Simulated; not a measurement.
# Fe3Er3Ge3, PBE +U: a self-consistent calculation at fixed positions

Program: an electronic-structure code (development build), plane waves with its own PAW datasets. The cell is a known structure type with other elements put in, at an estimated volume. It was generated, and needn't be a real material.

## Input

Lengths are in Å, energies in eV and positions fractional. Keys for the starting density, mixing and convergence are left out.

```yaml
crystal:
  lattice:
    - [3.40467695, 5.89707005, 0.0]
    - [-3.40467695, 5.89707005, 0.0]
    - [0.0, 0.0, 4.02262271]
  atoms:
    - { symbol: Fe, position: [0.0, 0.0, 0.0], spin: 4.0 }
    - { symbol: Fe, position: [0.3333, 0.3334, 0.5], spin: 4.0 }
    - { symbol: Fe, position: [0.6667, 0.6666, 0.5], spin: 4.0 }
    - { symbol: Er, position: [0.5856, 0.4144, 0.0], spin: 3.0 }
    - { symbol: Er, position: [0.4144, 0.0, 0.0], spin: 3.0 }
    - { symbol: Er, position: [0.0, 0.5856, 0.0], spin: 3.0 }
    - { symbol: Ge, position: [0.2428, 0.7572, 0.5], spin: 0.0 }
    - { symbol: Ge, position: [0.7572, 0.0, 0.5], spin: 0.0 }
    - { symbol: Ge, position: [0.0, 0.2428, 0.5], spin: 0.0 }
kpoints:
  mp_grid: { grid: [3, 3, 5], shift: [0.0, 0.0, 0.5] }
magnetization:
  spin_polarized: true
scf:
  occupations: { method: gaussian, width: 0.1343 }
hamiltonian:
  pseudopotentials: { kind: paw }
  xc: pbe
  hubbard:
    projectors: all-electron-ortho-atomic
    sites: [{ species: Er, l: f, u: 2.83, j: 0.49 }]
basis:
  ecutwfc: 420
```

## Result

- Free energy: -62591.1493 eV per cell, -6954.5721 eV per atom (its zero depends on the PAW datasets)
- Energy extrapolated to zero smearing: -62591.1064 eV per cell
- Valence electrons: 156
- k-points at the start of the run: 23 (the crystal's symmetry wasn't imposed)
- Spin: collinear
- Total spin moment of the cell: about 10.4 μB

Electrons near each atom are the smooth valence density's integral over a sphere (radii in Å: Fe 1.40, Er 1.40, Ge 1.40). The spheres may overlap, only waves up to 11 Å⁻¹ are summed, and the values aren't ionic charges. The spin moments are the program's own, from other spheres that don't overlap.

| Atom | Electrons | Spin moment, μB |
|---|---|---|
| Fe 1 | 15.85 | -1.31 |
| Fe 2 | 15.71 | 1.76 |
| Fe 3 | 15.71 | 1.76 |
| Er 4 | 19.98 | 2.81 |
| Er 5 | 19.98 | 2.81 |
| Er 6 | 19.98 | 2.81 |
| Ge 7 | 13.04 | 0.00 |
| Ge 8 | 13.04 | 0.00 |
| Ge 9 | 13.04 | 0.00 |

Long-wave Fourier components of the smooth valence density, as its integral over the cell times exp(-iG·r), in electrons:

| h k l | d, Å | Re | Im |
|---|---|---|---|
| 0 1 0 | 5.897 | -0.20 | 0.00 |
| 1 0 0 | 5.897 | -0.18 | 0.00 |
| 1 1 0 | 5.897 | -0.18 | 0.00 |
| 0 0 1 | 4.023 | 4.16 | 0.00 |
| 1 -1 0 | 3.405 | 8.09 | -9.86 |
| 1 2 0 | 3.405 | 8.09 | -9.86 |
| 2 1 0 | 3.405 | 8.09 | 9.86 |
| 0 1 1 | 3.323 | 2.15 | 0.00 |
| 0 1 -1 | 3.323 | 2.15 | 0.00 |
| 1 0 1 | 3.323 | 2.14 | 0.00 |
| 1 0 -1 | 3.323 | 2.13 | 0.00 |
| 1 1 1 | 3.323 | 2.13 | 0.00 |
| 1 1 -1 | 3.323 | 2.14 | 0.00 |
| 0 2 0 | 2.949 | 18.2 | 0.00 |

This state isn't known to be the ground state. An open f shell has many self-consistent states, and a run often ends in a higher one.
